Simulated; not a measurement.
# H2Se, PBE: a self-consistent calculation at fixed positions

Program: an electronic-structure code (development build), plane waves with its own PAW datasets. The cell is a crystal's, with a point defect. It was generated, and needn't be a real material.

## Input

Lengths are in Å, energies in eV and positions fractional. Keys for the starting density, mixing and convergence are left out.

```yaml
crystal:
  lattice:
    - [-0.064545, 2.958325, 3.045306]
    - [2.948859, -0.021914, 3.002675]
    - [2.945292, 2.912127, -0.018347]
  atoms:
    - { symbol: H, position: [0.191306, 0.257867, 0.231005] }
    - { symbol: Se, position: [0.765787, 0.716414, 0.730059] }
    - { symbol: H, position: [0.013664, 0.99632, 0.002724] }
kpoints:
  mp_grid: { grid: [5, 5, 5], shift: [0.5, 0.0, 0.0] }
magnetization:
  spin_polarized: false
scf:
  occupations: { method: fermi_dirac }
  lower_state_search: "off"
hamiltonian:
  pseudopotentials: { kind: paw }
  xc: pbe
basis:
  ecutwfc: 420
```

## Result

- Free energy: -5496.0555 eV per cell, -1832.0185 eV per atom (its zero depends on the PAW datasets)
- Energy extrapolated to zero smearing: -5496.0271 eV per cell
- Valence electrons: 18
- k-points at the start of the run: 63
- Spin: not polarised

Electrons near each atom are the smooth valence density's integral over a sphere (radii in Å: H 0.66, Se 1.40). The spheres may overlap, only waves up to 11 Å⁻¹ are summed, and the values aren't ionic charges.

| Atom | Electrons |
|---|---|
| H 1 | 0.38 |
| Se 2 | 14.50 |
| H 3 | 0.39 |

Long-wave Fourier components of the smooth valence density, as the integral over the cell of the density times exp(-iG·r), in electrons:

| h k l | d, Å | Re | Im |
|---|---|---|---|
| 1 0 0 | 3.506 | 2.05 | 11.1 |
| 0 1 0 | 3.442 | -1.88 | 10.8 |
| 0 0 1 | 3.434 | -0.76 | 10.9 |
| 1 1 1 | 3.407 | 3.07 | -10.8 |
| 1 1 0 | 3.033 | -10.7 | -1.42 |
| 0 1 1 | 2.978 | -10.1 | -3.58 |
| 1 0 1 | 2.946 | -10.6 | -0.59 |
| 1 0 -1 | 2.147 | 8.71 | -1.76 |
| 2 1 1 | 2.121 | 8.63 | 1.31 |
| 1 -1 0 | 2.119 | 8.41 | -2.37 |
| 0 1 -1 | 2.105 | 8.73 | 0.64 |
| 1 2 1 | 2.104 | 7.94 | 3.60 |
| 1 1 2 | 2.071 | 8.05 | 2.96 |
| 2 1 0 | 1.839 | 0.15 | -6.99 |

This state isn't known to be the ground state.
